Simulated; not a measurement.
# SrBi2H5, PBEsol: a self-consistent calculation at fixed positions

Program: an electronic-structure code (development build), plane waves with its own PAW datasets. The cell is a crystal's, with a point defect. It was generated, and needn't be a real material.

## Input

Lengths are in Å, energies in eV and positions fractional. Keys for the starting density, mixing and convergence are left out.

```yaml
crystal:
  lattice:
    - [3.031768, 4.892144, -0.354702]
    - [-2.502897, 4.586801, -0.263251]
    - [-0.088139, -0.343858, 5.2254]
  atoms:
    - { symbol: Sr, position: [0.021898, 0.006347, 0.031948] }
    - { symbol: Bi, position: [0.322312, 0.360775, 0.51943] }
    - { symbol: Bi, position: [0.664505, 0.690659, 0.521516] }
    - { symbol: H, position: [0.61647, 0.391457, 0.303047] }
    - { symbol: H, position: [0.373213, 0.01872, 0.241427] }
    - { symbol: H, position: [0.00747, 0.373039, 0.731986] }
    - { symbol: H, position: [0.345991, 0.621848, 0.690724] }
    - { symbol: H, position: [0.625647, 0.998993, 0.679233] }
kpoints:
  mp_grid: { grid: [4, 4, 4], shift: [0.0, 0.5, 0.0] }
magnetization:
  spin_polarized: false
scf:
  occupations: { method: fermi_dirac, width: 0.0622 }
  lower_state_search: "off"
hamiltonian:
  pseudopotentials: { kind: paw }
  xc: pbesol
total_charge: 2
basis:
  ecutwfc: 420
```

## Result

- Free energy: -28064.0078 eV per cell, -3508.0010 eV per atom (its zero depends on the PAW datasets)
- Energy extrapolated to zero smearing: -28063.9912 eV per cell
- Valence electrons: 43
- k-points at the start of the run: 32
- Spin: not polarised

Electrons near each atom are the smooth valence density's integral over a sphere (radii in Å: Sr 1.40, Bi 1.40, H 0.66). The spheres may overlap, only waves up to 11 Å⁻¹ are summed, and the values aren't ionic charges.

| Atom | Electrons |
|---|---|
| Sr 1 | 7.86 |
| Bi 2 | 12.90 |
| Bi 3 | 12.87 |
| H 4 | 0.59 |
| H 5 | 0.60 |
| H 6 | 0.58 |
| H 7 | 0.72 |
| H 8 | 0.71 |

Long-wave Fourier components of the smooth valence density, as its integral over the cell times exp(-iG·r), in electrons:

| h k l | d, Å | Re | Im |
|---|---|---|---|
| 0 0 1 | 5.191 | -17.2 | 2.26 |
| 1 0 0 | 4.989 | -5.42 | -1.62 |
| 1 1 0 | 4.688 | -4.99 | -0.30 |
| 0 1 0 | 4.541 | -4.55 | 0.85 |
| 1 0 -1 | 3.768 | 15.2 | 0.73 |
| 1 1 -1 | 3.724 | 15.8 | 0.35 |
| 0 1 -1 | 3.493 | 15.3 | 1.13 |
| 1 0 1 | 3.448 | 13.9 | -1.77 |
| 0 1 1 | 3.346 | 13.2 | -4.32 |
| 1 1 1 | 3.277 | 12.6 | -4.70 |
| 2 1 0 | 2.853 | 17.7 | -3.03 |
| 1 -1 0 | 2.754 | 16.8 | 2.89 |
| 2 1 -1 | 2.648 | -11.9 | -0.47 |
| 1 2 0 | 2.601 | 14.7 | -3.86 |

This state isn't known to be the ground state.
